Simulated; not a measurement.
# Cr4Eu2, RPBE with spin-orbit coupling: a self-consistent calculation at fixed positions

Program: an electronic-structure code (development build), plane waves with its own PAW datasets. The cell is a known structure type with other elements put in, at an estimated volume. It was generated, and needn't be a real material.

## Input

Lengths are in Å, energies in eV and positions fractional. Keys for the starting density, mixing and convergence are left out.

```yaml
crystal:
  lattice:
    - [0.0, 3.905211, 3.905211]
    - [3.905211, 0.0, 3.905211]
    - [3.905211, 3.905211, 0.0]
  atoms:
    - { symbol: Cr, position: [0.625, 0.625, 0.625] }
    - { symbol: Cr, position: [0.125, 0.625, 0.625] }
    - { symbol: Cr, position: [0.625, 0.625, 0.125] }
    - { symbol: Cr, position: [0.625, 0.125, 0.625] }
    - { symbol: Eu, position: [0.0, 0.0, 0.0] }
    - { symbol: Eu, position: [0.25, 0.25, 0.25] }
kpoints:
  mp_grid: { grid: [4, 4, 4], shift: [0.0, 0.0, 0.0] }
magnetization:
  noncollinear: true
  spin_orbit: true
scf:
  occupations: { method: fermi_dirac }
hamiltonian:
  pseudopotentials: { kind: paw_fr }
  xc: rpbe
basis:
  ecutwfc: 420
```

## Result

- Free energy: -31087.6216 eV per cell, -5181.2703 eV per atom (its zero depends on the PAW datasets)
- Energy extrapolated to zero smearing: -31087.1780 eV per cell
- Valence electrons: 90
- k-points at the start of the run: 8
- Spin: spinor wavefunctions, with every site's spin moment under 0.01 μB

Electrons near each atom are the smooth valence density's integral over a sphere (radii in Å: Cr 1.40, Eu 1.40). The spheres may overlap, only waves up to 11 Å⁻¹ are summed, and the values aren't ionic charges.

| Atom | Electrons |
|---|---|
| Cr 1 | 13.17 |
| Cr 2 | 13.17 |
| Cr 3 | 13.17 |
| Cr 4 | 13.17 |
| Eu 5 | 14.79 |
| Eu 6 | 14.79 |

Long-wave Fourier components of the smooth valence density, as its integral over the cell times exp(-iG·r), in electrons:

| h k l | d, Å | Re | Im |
|---|---|---|---|
| 0 0 1 | 4.509 | -3.57 | 3.57 |
| 0 1 0 | 4.509 | -3.57 | 3.57 |
| 1 0 0 | 4.509 | -3.57 | 3.57 |
| 1 1 1 | 4.509 | -3.57 | -3.57 |
| 0 1 -1 | 2.761 | 17.7 | 0.00 |
| 1 0 -1 | 2.761 | 17.7 | 0.00 |
| 1 1 2 | 2.761 | 17.7 | 0.00 |
| 1 2 1 | 2.761 | 17.7 | 0.00 |
| 1 -1 0 | 2.761 | 17.7 | 0.00 |
| 2 1 1 | 2.761 | 17.7 | 0.00 |
| 0 1 2 | 2.355 | 18.3 | 18.3 |
| 0 2 1 | 2.355 | 18.3 | 18.3 |
| 1 0 2 | 2.355 | 18.3 | 18.3 |
| 1 1 -1 | 2.355 | 18.3 | -18.3 |

This state isn't known to be the ground state.
